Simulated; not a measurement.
# Pr4Au2P4Pt2, r2SCAN +U: a self-consistent calculation at fixed positions

Program: an electronic-structure code (development build), plane waves with its own PAW datasets. The cell is disordered. It was generated, and needn't be a real material.

## Input

Lengths are in Å, energies in eV and positions fractional. Keys for the starting density, mixing and convergence are left out.

```yaml
crystal:
  lattice:
    - [6.074373, -0.970183, -0.392545]
    - [-0.83466, 6.325332, 0.092271]
    - [0.079423, 1.408499, 7.038098]
  atoms:
    - { symbol: Pr, position: [0.262277, 0.043548, 0.03316] }
    - { symbol: Pr, position: [0.95101, 0.035631, 0.624738] }
    - { symbol: Pr, position: [0.811716, 0.244972, 0.170578] }
    - { symbol: Pr, position: [0.368354, 0.541252, 0.164719] }
    - { symbol: Au, position: [0.739963, 0.484698, 0.494152] }
    - { symbol: Au, position: [0.043162, 0.582054, 0.77392] }
    - { symbol: P, position: [0.654008, 0.526405, 0.863088] }
    - { symbol: P, position: [0.567352, 0.804203, 0.436726] }
    - { symbol: P, position: [0.639804, 0.925194, 0.928408] }
    - { symbol: P, position: [0.499784, 0.135439, 0.676456] }
    - { symbol: Pt, position: [0.338225, 0.451708, 0.612736] }
    - { symbol: Pt, position: [0.161274, 0.762389, 0.423493] }
kpoints:
  mp_grid: { grid: [3, 3, 3], shift: [0.0, 0.0, 0.5] }
magnetization:
  spin_polarized: false
scf:
  occupations: { method: fermi_dirac }
hamiltonian:
  pseudopotentials: { kind: paw }
  xc: r2scan
  hubbard:
    projectors: all-electron-ortho-atomic
    sites: [{ species: Pr, l: f, u_eff: 4.39 }]
basis:
  ecutwfc: 500
```

## Result

- Free energy: -82227.4054 eV per cell, -6852.2838 eV per atom (its zero depends on the PAW datasets)
- Energy extrapolated to zero smearing: -82227.2921 eV per cell
- Valence electrons: 146
- k-points at the start of the run: 14
- Spin: not polarised

Electrons near each atom are the smooth valence density's integral over a sphere (radii in Å: Pr 1.40, Au 1.40, P 1.39, Pt 1.40). The spheres may overlap, only waves up to 11 Å⁻¹ are summed, and the values aren't ionic charges.

| Atom | Electrons |
|---|---|
| Pr 1 | 10.45 |
| Pr 2 | 10.45 |
| Pr 3 | 10.45 |
| Pr 4 | 10.49 |
| Au 5 | 18.12 |
| Au 6 | 18.06 |
| P 7 | 4.58 |
| P 8 | 4.78 |
| P 9 | 4.68 |
| P 10 | 4.67 |
| Pt 11 | 17.29 |
| Pt 12 | 17.13 |

Eigenvalues of the Hubbard occupation matrices (for one spin):

- Pr 1 4f: 0.01 0.01 0.01 0.01 0.01 0.02 0.99
- Pr 2 4f: 0.01 0.01 0.01 0.02 0.02 0.03 0.99
- Pr 3 4f: 0.01 0.01 0.01 0.01 0.02 0.02 0.99
- Pr 4 4f: 0.01 0.01 0.01 0.01 0.02 0.02 0.98

Long-wave Fourier components of the smooth valence density, as its integral over the cell times exp(-iG·r), in electrons:

| h k l | d, Å | Re | Im |
|---|---|---|---|
| 0 0 1 | 7.020 | -27.1 | 13.1 |
| 0 1 0 | 6.000 | -31.2 | 8.35 |
| 1 0 0 | 5.905 | 8.77 | -11.9 |
| 0 1 1 | 5.068 | 19.2 | -22.0 |
| 1 -1 0 | 4.945 | -11.4 | -9.38 |
| 1 0 -1 | 4.575 | -7.08 | -12.9 |
| 1 0 1 | 4.465 | -2.33 | 7.61 |
| 1 -1 -1 | 4.434 | -4.91 | 3.38 |
| 0 1 -1 | 4.181 | 18.9 | 0.12 |
| 1 -1 1 | 3.740 | -2.43 | 12.8 |
| 1 1 0 | 3.726 | 19.7 | 8.59 |
| 0 0 2 | 3.510 | 10.3 | -14.1 |
| 1 1 1 | 3.443 | -31.8 | -23.5 |
| 0 1 2 | 3.321 | -18.7 | 5.83 |

This state isn't known to be the ground state.
